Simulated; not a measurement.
# AuHo2Si4Al6, PBE: a self-consistent calculation at fixed positions

Program: an electronic-structure code (development build), plane waves with its own PAW datasets. The cell is a known structure type with other elements put in, then strained and with its atoms displaced. It was generated, and needn't be a real material.

## Input

Lengths are in Å, energies in eV and positions fractional. Keys for the starting density, mixing and convergence are left out.

```yaml
crystal:
  lattice:
    - [4.209415, -0.013891, 0.024619]
    - [-2.116737, 3.609798, -0.015001]
    - [-2.010229, 1.195463, 16.91816]
  atoms:
    - { symbol: Au, position: [0.983166, 0.002943, 0.995074] }
    - { symbol: Ho, position: [0.419444, 0.567134, 0.303409] }
    - { symbol: Ho, position: [0.608396, 0.447448, 0.694683] }
    - { symbol: Si, position: [0.156894, 0.864574, 0.404626] }
    - { symbol: Si, position: [0.877304, 0.152635, 0.594621] }
    - { symbol: Si, position: [0.74044, 0.25176, 0.205914] }
    - { symbol: Si, position: [0.277456, 0.735363, 0.799671] }
    - { symbol: Al, position: [0.695812, 0.314653, 0.049948] }
    - { symbol: Al, position: [0.314886, 0.672985, 0.950103] }
    - { symbol: Al, position: [0.046995, 0.942368, 0.157908] }
    - { symbol: Al, position: [0.944836, 0.042466, 0.844369] }
    - { symbol: Al, position: [0.805357, 0.157178, 0.445016] }
    - { symbol: Al, position: [0.189969, 0.808214, 0.554672] }
kpoints:
  mp_grid: { grid: [5, 5, 1], shift: [0.5, 0.0, 0.0] }
magnetization:
  spin_polarized: false
scf:
  occupations: { method: fermi_dirac }
  lower_state_search: "off"
hamiltonian:
  pseudopotentials: { kind: paw }
  xc: pbe
basis:
  ecutwfc: 420
```

## Result

- Free energy: -41556.4179 eV per cell, -3196.6475 eV per atom (its zero depends on the PAW datasets)
- Energy extrapolated to zero smearing: -41555.6965 eV per cell
- Valence electrons: 95
- k-points at the start of the run: 13
- Spin: not polarised

Electrons near each atom are the smooth valence density's integral over a sphere (radii in Å: Au 1.40, Ho 1.40, Si 1.40, Al 1.40). The spheres may overlap, only waves up to 11 Å⁻¹ are summed, and the values aren't ionic charges.

| Atom | Electrons |
|---|---|
| Au 1 | 18.26 |
| Ho 2 | 19.00 |
| Ho 3 | 18.97 |
| Si 4 | 3.52 |
| Si 5 | 3.53 |
| Si 6 | 3.46 |
| Si 7 | 3.48 |
| Al 8 | 2.21 |
| Al 9 | 2.33 |
| Al 10 | 2.07 |
| Al 11 | 2.17 |
| Al 12 | 2.18 |
| Al 13 | 2.19 |

Long-wave Fourier components of the smooth valence density, as its integral over the cell times exp(-iG·r), in electrons:

| h k l | d, Å | Re | Im |
|---|---|---|---|
| 0 0 1 | 16.930 | 3.92 | 0.41 |
| 0 0 2 | 8.465 | -9.99 | 0.99 |
| 0 0 3 | 5.644 | 40.7 | 2.41 |
| 0 0 4 | 4.233 | 19.3 | 1.89 |
| 1 -1 -1 | 3.633 | -12.2 | 2.55 |
| 1 0 0 | 3.617 | -8.12 | 3.48 |
| 1 -1 0 | 3.614 | 25.3 | 1.54 |
| 0 1 0 | 3.594 | -11.0 | 1.07 |
| 1 0 -1 | 3.583 | 33.0 | -1.04 |
| 0 1 1 | 3.566 | 28.5 | -0.81 |
| 1 -1 -2 | 3.494 | 15.5 | 0.72 |
| 1 0 1 | 3.494 | 5.77 | 2.55 |
| 0 1 -1 | 3.467 | 12.0 | -0.24 |
| 1 -1 1 | 3.443 | 27.6 | 1.62 |

This state isn't known to be the ground state.
